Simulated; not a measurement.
# LaGe, a composed functional: a self-consistent calculation at fixed positions

Program: an electronic-structure code (development build), plane waves with its own PAW datasets. The cell is a known structure type with other elements put in, at an estimated volume. It was generated, and needn't be a real material.

## Input

Lengths are in Å, energies in eV and positions fractional. Keys for the starting density, mixing and convergence are left out.

```yaml
crystal:
  lattice:
    - [0.0, 2.9818, 2.9818]
    - [2.9818, 0.0, 2.9818]
    - [2.9818, 2.9818, 0.0]
  atoms:
    - { symbol: La, position: [0.0, 0.0, 0.0] }
    - { symbol: Ge, position: [0.5, 0.5, 0.5] }
kpoints:
  mp_grid: { grid: [5, 5, 5], shift: [0.0, 0.0, 0.0] }
magnetization:
  spin_polarized: false
scf:
  occupations: { method: fermi_dirac, width: 0.094 }
  lower_state_search: "off"
hamiltonian:
  pseudopotentials: { kind: paw }
  xc: { exchange: { rpw86: 0.29, rpbe: 0.71 }, correlation: pbe }
basis:
  ecutwfc: 420
```

## Result

- Free energy: -10582.5398 eV per cell, -5291.2699 eV per atom (its zero depends on the PAW datasets)
- Energy extrapolated to zero smearing: -10582.5030 eV per cell
- Valence electrons: 25
- k-points at the start of the run: 10
- Spin: not polarised

Electrons near each atom are the smooth valence density's integral over a sphere (radii in Å: La 1.40, Ge 1.40). The spheres may overlap, only waves up to 11 Å⁻¹ are summed, and the values aren't ionic charges.

| Atom | Electrons |
|---|---|
| La 1 | 8.29 |
| Ge 2 | 13.12 |

Long-wave Fourier components of the smooth valence density, as the integral over the cell of the density times exp(-iG·r), in electrons:

| h k l | d, Å | Re | Im |
|---|---|---|---|
| 0 1 0 | 3.443 | -5.51 | 0.00 |
| 1 0 0 | 3.443 | -5.51 | 0.00 |
| 0 0 1 | 3.443 | -5.51 | 0.00 |
| 1 1 1 | 3.443 | -5.51 | 0.00 |
| 0 1 1 | 2.982 | 13.6 | 0.00 |
| 1 0 1 | 2.982 | 13.6 | 0.00 |
| 1 1 0 | 2.982 | 13.6 | 0.00 |
| 0 1 -1 | 2.108 | 9.30 | 0.00 |
| 1 0 -1 | 2.108 | 9.30 | 0.00 |
| 1 1 2 | 2.108 | 9.30 | 0.00 |
| 1 2 1 | 2.108 | 9.30 | 0.00 |
| 1 -1 0 | 2.108 | 9.30 | 0.00 |
| 2 1 1 | 2.108 | 9.30 | 0.00 |
| 0 1 2 | 1.798 | -5.75 | 0.00 |

This state isn't known to be the ground state.
